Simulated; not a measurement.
# K2V2Mn2, PBE: a self-consistent calculation at fixed positions

Program: an electronic-structure code (development build), plane waves with its own PAW datasets. The cell is a known structure type with other elements put in, at an estimated volume. It was generated, and needn't be a real material.

## Input

Lengths are in Å, energies in eV and positions fractional. Keys for the starting density, mixing and convergence are left out.

```yaml
crystal:
  lattice:
    - [4.304281, 0.0, 0.0]
    - [0.0, 4.304281, 0.0]
    - [0.0, 0.0, 7.551321]
  atoms:
    - { symbol: K, position: [0.0, 0.5, 0.656] }
    - { symbol: K, position: [0.5, 0.0, 0.344] }
    - { symbol: V, position: [0.0, 0.5, 0.196] }
    - { symbol: V, position: [0.5, 0.0, 0.804] }
    - { symbol: Mn, position: [0.0, 0.0, 0.0] }
    - { symbol: Mn, position: [0.5, 0.5, 0.0] }
kpoints:
  mp_grid: { grid: [4, 4, 3], shift: [0.5, 0.5, 0.0] }
magnetization:
  spin_polarized: false
scf:
  occupations: { method: fermi_dirac, width: 0.0133 }
  lower_state_search: "off"
hamiltonian:
  pseudopotentials: { kind: paw }
  xc: pbe
basis:
  ecutwfc: 420
```

## Result

- Free energy: -16690.5368 eV per cell, -2781.7561 eV per atom (its zero depends on the PAW datasets)
- Energy extrapolated to zero smearing: -16690.5342 eV per cell
- Valence electrons: 74
- k-points at the start of the run: 6
- Spin: not polarised

Electrons near each atom are the smooth valence density's integral over a sphere (radii in Å: K 1.40, V 1.40, Mn 1.40). The spheres may overlap, only waves up to 11 Å⁻¹ are summed, and the values aren't ionic charges.

| Atom | Electrons |
|---|---|
| K 1 | 7.94 |
| K 2 | 7.94 |
| V 3 | 11.96 |
| V 4 | 11.96 |
| Mn 5 | 14.31 |
| Mn 6 | 14.31 |

Long-wave Fourier components of the smooth valence density, as its integral over the cell times exp(-iG·r), in electrons:

| h k l | d, Å | Re | Im |
|---|---|---|---|
| 0 0 1 | 7.551 | 27.4 | 0.00 |
| 0 0 2 | 3.776 | 4.03 | 0.00 |
| 0 1 1 | 3.740 | 0.00 | 7.95 |
| 0 1 -1 | 3.740 | 0.00 | -7.95 |
| 1 0 1 | 3.740 | 0.00 | -7.95 |
| 1 0 -1 | 3.740 | 0.00 | 7.95 |
| 1 1 0 | 3.044 | -5.95 | 0.00 |
| 1 -1 0 | 3.044 | -5.95 | 0.00 |
| 0 1 2 | 2.838 | 0.00 | 19.1 |
| 0 1 -2 | 2.838 | 0.00 | -19.1 |
| 1 0 2 | 2.838 | 0.00 | -19.1 |
| 1 0 -2 | 2.838 | 0.00 | 19.1 |
| 1 1 1 | 2.823 | 19.8 | 0.00 |
| 1 1 -1 | 2.823 | 19.8 | 0.00 |

This state isn't known to be the ground state.
